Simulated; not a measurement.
# AlPO4, r2SCAN: a self-consistent calculation at fixed positions

Program: an electronic-structure code (development build), plane waves with its own PAW datasets. The cell is strained, with displaced atoms. It was generated, and needn't be a real material.

## Input

Lengths are in Å, energies in eV and positions fractional. Keys for the starting density, mixing and convergence are left out.

```yaml
crystal:
  lattice:
    - [4.044057, 0.097358, -0.029636]
    - [0.063569, 2.503348, -0.040135]
    - [0.161787, -0.059929, 4.152079]
  atoms:
    - { symbol: Al, position: [0.958594, 0.91706, 0.990343] }
    - { symbol: P, position: [0.500265, 0.505796, 0.462367] }
    - { symbol: O, position: [0.673288, 0.006538, 0.309792] }
    - { symbol: O, position: [0.327072, 0.063801, 0.662254] }
    - { symbol: O, position: [0.76349, 0.483141, 0.791629] }
    - { symbol: O, position: [0.217365, 0.51742, 0.131769] }
kpoints:
  mp_grid: { grid: [5, 7, 4], shift: [0.5, 0.5, 0.5] }
magnetization:
  spin_polarized: false
scf:
  occupations: { method: fermi_dirac }
  lower_state_search: "off"
hamiltonian:
  pseudopotentials: { kind: paw }
  xc: r2scan
basis:
  ecutwfc: 500
```

## Result

- Free energy: -3574.3051 eV per cell, -595.7175 eV per atom (its zero depends on the PAW datasets)
- Energy extrapolated to zero smearing: -3574.3051 eV per cell
- Valence electrons: 32
- k-points at the start of the run: 70
- Spin: not polarised

Electrons near each atom are the smooth valence density's integral over a sphere (radii in Å: Al 1.40, P 1.39, O 0.95). The spheres may overlap, only waves up to 11 Å⁻¹ are summed, and the values aren't ionic charges.

| Atom | Electrons |
|---|---|
| Al 1 | 6.53 |
| P 2 | 9.96 |
| O 3 | 6.35 |
| O 4 | 6.15 |
| O 5 | 6.13 |
| O 6 | 6.07 |

Long-wave Fourier components of the smooth valence density, as the integral over the cell of the density times exp(-iG·r), in electrons:

| h k l | d, Å | Re | Im |
|---|---|---|---|
| 0 0 1 | 4.152 | -0.98 | 0.35 |
| 1 0 0 | 4.038 | -4.63 | 0.31 |
| 1 0 1 | 2.943 | 3.68 | -0.89 |
| 1 0 -1 | 2.848 | 4.82 | -1.20 |
| 0 1 0 | 2.500 | -1.01 | -1.55 |
| 1 1 0 | 2.175 | -3.97 | 0.98 |
| 0 1 -1 | 2.172 | -7.38 | 2.23 |
| 0 1 1 | 2.113 | -3.98 | -0.28 |
| 1 -1 0 | 2.079 | -3.25 | -0.54 |
| 0 0 2 | 2.076 | -6.54 | -2.11 |
| 2 0 0 | 2.019 | -9.24 | -0.76 |
| 1 1 -1 | 1.934 | -8.11 | 1.80 |
| 1 1 1 | 1.920 | 10.4 | 0.57 |
| 1 -1 1 | 1.892 | 9.22 | 2.99 |

This state isn't known to be the ground state.
